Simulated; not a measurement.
# Br8Pb4, PBE: a self-consistent calculation at fixed positions

Program: an electronic-structure code (development build), plane waves with its own PAW datasets. The cell is strained, with displaced atoms. It was generated, and needn't be a real material.

## Input

Lengths are in Å, energies in eV and positions fractional. Keys for the starting density, mixing and convergence are left out.

```yaml
crystal:
  lattice:
    - [7.92616, 0.006304, 0.016074]
    - [0.007462, 9.357326, 0.04512]
    - [0.009438, 0.02238, 4.71821]
  atoms:
    - { symbol: Br, position: [0.85031, 0.084667, 0.263584] }
    - { symbol: Br, position: [0.145942, 0.926166, 0.765149] }
    - { symbol: Br, position: [0.359643, 0.429406, 0.249272] }
    - { symbol: Br, position: [0.647767, 0.573464, 0.759514] }
    - { symbol: Br, position: [0.485982, 0.849126, 0.235444] }
    - { symbol: Br, position: [0.512554, 0.173099, 0.75743] }
    - { symbol: Br, position: [0.982197, 0.665202, 0.25559] }
    - { symbol: Br, position: [0.012664, 0.337333, 0.767538] }
    - { symbol: Pb, position: [0.272038, 0.096059, 0.224395] }
    - { symbol: Pb, position: [0.73488, 0.900421, 0.755839] }
    - { symbol: Pb, position: [0.770701, 0.424931, 0.251106] }
    - { symbol: Pb, position: [0.229142, 0.587736, 0.753592] }
kpoints:
  mp_grid: { grid: [3, 2, 4], shift: [0.0, 0.0, 0.0] }
magnetization:
  spin_polarized: false
scf:
  occupations: { method: fermi_dirac }
  lower_state_search: "off"
hamiltonian:
  pseudopotentials: { kind: paw }
  xc: pbe
basis:
  ecutwfc: 420
```

## Result

- Free energy: -69901.4018 eV per cell, -5825.1168 eV per atom (its zero depends on the PAW datasets)
- Energy extrapolated to zero smearing: -69901.4018 eV per cell
- Valence electrons: 112
- k-points at the start of the run: 14
- Spin: not polarised

Electrons near each atom are the smooth valence density's integral over a sphere (radii in Å: Br 1.40, Pb 1.40). The spheres may overlap, only waves up to 11 Å⁻¹ are summed, and the values aren't ionic charges.

| Atom | Electrons |
|---|---|
| Br 1 | 6.07 |
| Br 2 | 6.09 |
| Br 3 | 6.09 |
| Br 4 | 6.11 |
| Br 5 | 6.08 |
| Br 6 | 6.06 |
| Br 7 | 6.09 |
| Br 8 | 6.07 |
| Pb 9 | 11.80 |
| Pb 10 | 11.76 |
| Pb 11 | 11.83 |
| Pb 12 | 11.79 |

Long-wave Fourier components of the smooth valence density, as the integral over the cell of the density times exp(-iG·r), in electrons:

| h k l | d, Å | Re | Im |
|---|---|---|---|
| 0 1 0 | 9.357 | -1.51 | 0.37 |
| 1 0 0 | 7.926 | 0.10 | 0.47 |
| 1 1 0 | 6.053 | -5.95 | -0.19 |
| 1 -1 0 | 6.043 | -2.60 | -1.60 |
| 0 0 1 | 4.718 | 3.61 | 0.08 |
| 0 2 0 | 4.678 | 20.1 | -0.51 |
| 0 1 1 | 4.229 | -12.1 | -0.47 |
| 0 1 -1 | 4.197 | 14.9 | -0.39 |
| 1 0 1 | 4.061 | -0.30 | -1.33 |
| 1 0 -1 | 4.047 | -0.98 | -2.54 |
| 1 2 0 | 4.032 | -21.2 | 0.02 |
| 1 -2 0 | 4.026 | 20.9 | 0.74 |
| 2 0 0 | 3.963 | -23.9 | 1.16 |
| 1 1 1 | 3.738 | -20.9 | -0.79 |

This state isn't known to be the ground state.
